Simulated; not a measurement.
# BaMo6S8, PBE: a self-consistent calculation at fixed positions

Program: an electronic-structure code (development build), plane waves with its own PAW datasets. The cell is disordered. It was generated, and needn't be a real material.

## Input

Lengths are in Å, energies in eV and positions fractional. Keys for the starting density, mixing and convergence are left out.

```yaml
crystal:
  lattice:
    - [6.689136, 0.268572, -0.178041]
    - [-0.610683, 6.067102, -0.719129]
    - [-0.499015, 1.499786, 7.494704]
  atoms:
    - { symbol: Ba, position: [0.145603, 0.681729, 0.856437] }
    - { symbol: Mo, position: [0.237769, 0.479263, 0.473773] }
    - { symbol: Mo, position: [0.335335, 0.19591, 0.794596] }
    - { symbol: Mo, position: [0.069233, 0.861223, 0.249964] }
    - { symbol: Mo, position: [0.610308, 0.880924, 0.985374] }
    - { symbol: Mo, position: [0.44447, 0.910897, 0.48516] }
    - { symbol: Mo, position: [0.467484, 0.411309, 0.120384] }
    - { symbol: S, position: [0.587111, 0.317461, 0.443384] }
    - { symbol: S, position: [0.746564, 0.250836, 0.715458] }
    - { symbol: S, position: [0.781571, 0.891387, 0.685458] }
    - { symbol: S, position: [0.893433, 0.352165, 0.322598] }
    - { symbol: S, position: [0.692337, 0.7053, 0.300677] }
    - { symbol: S, position: [0.552532, 0.573986, 0.732866] }
    - { symbol: S, position: [0.841348, 0.571862, 0.560404] }
    - { symbol: S, position: [0.814506, 0.363889, 0.992549] }
kpoints:
  mp_grid: { grid: [3, 3, 3], shift: [0.0, 0.5, 0.0] }
magnetization:
  spin_polarized: false
scf:
  occupations: { method: fermi_dirac }
  lower_state_search: "off"
hamiltonian:
  pseudopotentials: { kind: paw }
  xc: pbe
basis:
  ecutwfc: 420
```

## Result

- Free energy: -42884.8710 eV per cell, -2858.9914 eV per atom (its zero depends on the PAW datasets)
- Energy extrapolated to zero smearing: -42884.5667 eV per cell
- Valence electrons: 142
- k-points at the start of the run: 14
- Spin: not polarised

Electrons near each atom are the smooth valence density's integral over a sphere (radii in Å: Ba 1.40, Mo 1.40, S 1.32). The spheres may overlap, only waves up to 11 Å⁻¹ are summed, and the values aren't ionic charges.

| Atom | Electrons |
|---|---|
| Ba 1 | 7.50 |
| Mo 2 | 12.33 |
| Mo 3 | 12.30 |
| Mo 4 | 12.13 |
| Mo 5 | 12.25 |
| Mo 6 | 12.29 |
| Mo 7 | 12.29 |
| S 8 | 5.62 |
| S 9 | 5.57 |
| S 10 | 5.50 |
| S 11 | 5.32 |
| S 12 | 5.46 |
| S 13 | 5.42 |
| S 14 | 5.65 |
| S 15 | 5.27 |

Long-wave Fourier components of the smooth valence density, as its integral over the cell times exp(-iG·r), in electrons:

| h k l | d, Å | Re | Im |
|---|---|---|---|
| 0 0 1 | 7.608 | -6.91 | 1.01 |
| 1 0 0 | 6.665 | -23.6 | -2.04 |
| 0 1 0 | 6.110 | -8.99 | 6.43 |
| 1 0 -1 | 5.222 | -4.02 | 15.2 |
| 0 1 1 | 4.964 | 13.1 | 2.26 |
| 1 0 1 | 4.828 | -3.76 | -0.13 |
| 1 -1 0 | 4.620 | 0.62 | -5.05 |
| 0 1 -1 | 4.586 | -3.05 | -6.02 |
| 1 1 0 | 4.396 | -5.87 | 10.9 |
| 1 -1 -1 | 4.169 | 14.1 | 0.94 |
| 1 1 1 | 3.817 | 4.00 | -11.9 |
| 0 0 2 | 3.804 | 4.28 | 7.33 |
| 1 1 -1 | 3.796 | 4.18 | 18.9 |
| 1 -1 1 | 3.760 | 5.86 | -6.58 |

This state isn't known to be the ground state.
